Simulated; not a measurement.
# CH3, PBE: a self-consistent calculation at fixed positions

Program: an electronic-structure code (development build), plane waves with its own PAW datasets. The system is an isolated atom, molecule or cluster in a periodic box.

## Input

Lengths are in Å, energies in eV and positions fractional. Keys for the starting density, mixing and convergence are left out.

```yaml
crystal:
  lattice:
    - [11.259008, 0.0, 0.0]
    - [0.0, 10.61263, 0.0]
    - [0.0, 0.0, 11.41993]
  atoms:
    - { symbol: C, position: [0.498466619, 0.480754172, 0.491575967], spin: 1.0 }
    - { symbol: H, position: [0.45839387, 0.530507453, 0.566749727] }
    - { symbol: H, position: [0.56768222, 0.542816784, 0.454708115] }
    - { symbol: H, position: [0.43231778, 0.457183216, 0.433250273] }
kpoints:
  mp_grid: { grid: [1, 1, 1], shift: [0.0, 0.0, 0.0] }
magnetization:
  spin_polarized: true
scf:
  occupations: { method: fermi_dirac, width: 0.0102 }
hamiltonian:
  pseudopotentials: { kind: paw }
  xc: pbe
basis:
  ecutwfc: 420
```

## Result

- Free energy: -296.9731 eV per cell, -74.2433 eV per atom (its zero depends on the PAW datasets)
- Energy extrapolated to zero smearing: -296.9731 eV per cell
- Valence electrons: 7
- k-points at the start of the run: 1
- Spin: collinear
- Total spin moment of the cell: about 1.0 μB

Electrons near each atom are the smooth valence density's integral over a sphere (radii in Å: C 1.06, H 0.66). The spheres may overlap, only waves up to 11 Å⁻¹ are summed, and the values aren't ionic charges. The spin moments are the program's own, from other spheres that don't overlap.

| Atom | Electrons | Spin moment, μB |
|---|---|---|
| C 1 | 4.21 | 0.16 |
| H 2 | 0.85 | 0.00 |
| H 3 | 0.85 | 0.00 |
| H 4 | 0.95 | 0.00 |

Long-wave Fourier components of the smooth valence density, as its integral over the cell times exp(-iG·r), in electrons:

| h k l | d, Å | Re | Im |
|---|---|---|---|
| 0 0 1 | 11.420 | -6.55 | -0.46 |
| 1 0 0 | 11.259 | -6.55 | -0.26 |
| 0 1 0 | 10.613 | -6.59 | -0.33 |
| 1 0 1 | 8.018 | 6.18 | 0.62 |
| 1 0 -1 | 8.018 | 6.09 | -0.18 |
| 0 1 1 | 7.774 | 6.06 | 0.74 |
| 0 1 -1 | 7.774 | 6.29 | -0.11 |
| 1 1 0 | 7.723 | 6.04 | 0.56 |
| 1 -1 0 | 7.723 | 6.31 | -0.07 |
| 1 1 1 | 6.397 | -5.60 | -0.81 |
| 1 1 -1 | 6.397 | -5.72 | -0.21 |
| 1 -1 1 | 6.397 | -6.06 | -0.36 |
| 1 -1 -1 | 6.397 | -5.77 | 0.54 |
| 0 0 2 | 5.710 | 5.37 | 0.81 |

This state isn't known to be the ground state.
